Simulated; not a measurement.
# Zn2S2, PBEsol: a self-consistent calculation at fixed positions

Program: an electronic-structure code (development build), plane waves with its own PAW datasets. The cell matches entry 1011196 of the Crystallography Open Database, at 1.003 times its volume per atom.

## Input

Lengths are in Å, energies in eV and positions fractional. Keys for the starting density, mixing and convergence are left out.

```yaml
crystal:
  lattice:
    - [3.84016738, 0.0, 0.0]
    - [-1.92008369, 3.32567906, 0.0]
    - [0.0, 0.0, 6.28381926]
  atoms:
    - { symbol: Zn, position: [0.3333, 0.6667, 0.0] }
    - { symbol: Zn, position: [0.6666, 0.3333, 0.5] }
    - { symbol: S, position: [0.3333, 0.6667, 0.375] }
    - { symbol: S, position: [0.6666, 0.3333, 0.875] }
kpoints:
  mp_grid: { grid: [5, 5, 3], shift: [0.0, 0.0, 0.0] }
magnetization:
  spin_polarized: false
scf:
  occupations: { method: fermi_dirac }
  lower_state_search: "off"
hamiltonian:
  pseudopotentials: { kind: paw }
  xc: pbesol
basis:
  ecutwfc: 420
```

## Result

- Free energy: -8334.8231 eV per cell, -2083.7058 eV per atom (its zero depends on the PAW datasets)
- Energy extrapolated to zero smearing: -8334.8231 eV per cell
- Valence electrons: 36
- k-points at the start of the run: 18
- Spin: not polarised

Electrons near each atom are the smooth valence density's integral over a sphere (radii in Å: Zn 1.40, S 1.32). The spheres may overlap, only waves up to 11 Å⁻¹ are summed, and the values aren't ionic charges.

| Atom | Electrons |
|---|---|
| Zn 1 | 11.43 |
| Zn 2 | 11.43 |
| S 3 | 5.41 |
| S 4 | 5.41 |

Long-wave Fourier components of the smooth valence density, as its integral over the cell times exp(-iG·r), in electrons:

| h k l | d, Å | Re | Im |
|---|---|---|---|
| 1 0 0 | 3.326 | -11.9 | 0.00 |
| 1 -1 0 | 3.326 | -11.9 | 0.00 |
| 0 1 0 | 3.326 | -11.9 | 0.00 |
| 0 0 2 | 3.142 | 17.2 | 5.70 |
| 1 0 1 | 2.939 | -3.10 | -11.3 |
| 1 0 -1 | 2.939 | 3.11 | -11.3 |
| 1 -1 1 | 2.939 | 3.10 | 11.3 |
| 1 -1 -1 | 2.939 | -3.11 | 11.3 |
| 0 1 1 | 2.939 | 3.11 | 11.3 |
| 0 1 -1 | 2.939 | -3.11 | 11.3 |
| 1 0 2 | 2.284 | -7.10 | -1.35 |
| 1 0 -2 | 2.284 | -7.10 | 1.34 |
| 1 -1 2 | 2.284 | -7.10 | -1.35 |
| 1 -1 -2 | 2.284 | -7.10 | 1.34 |

This state isn't known to be the ground state.
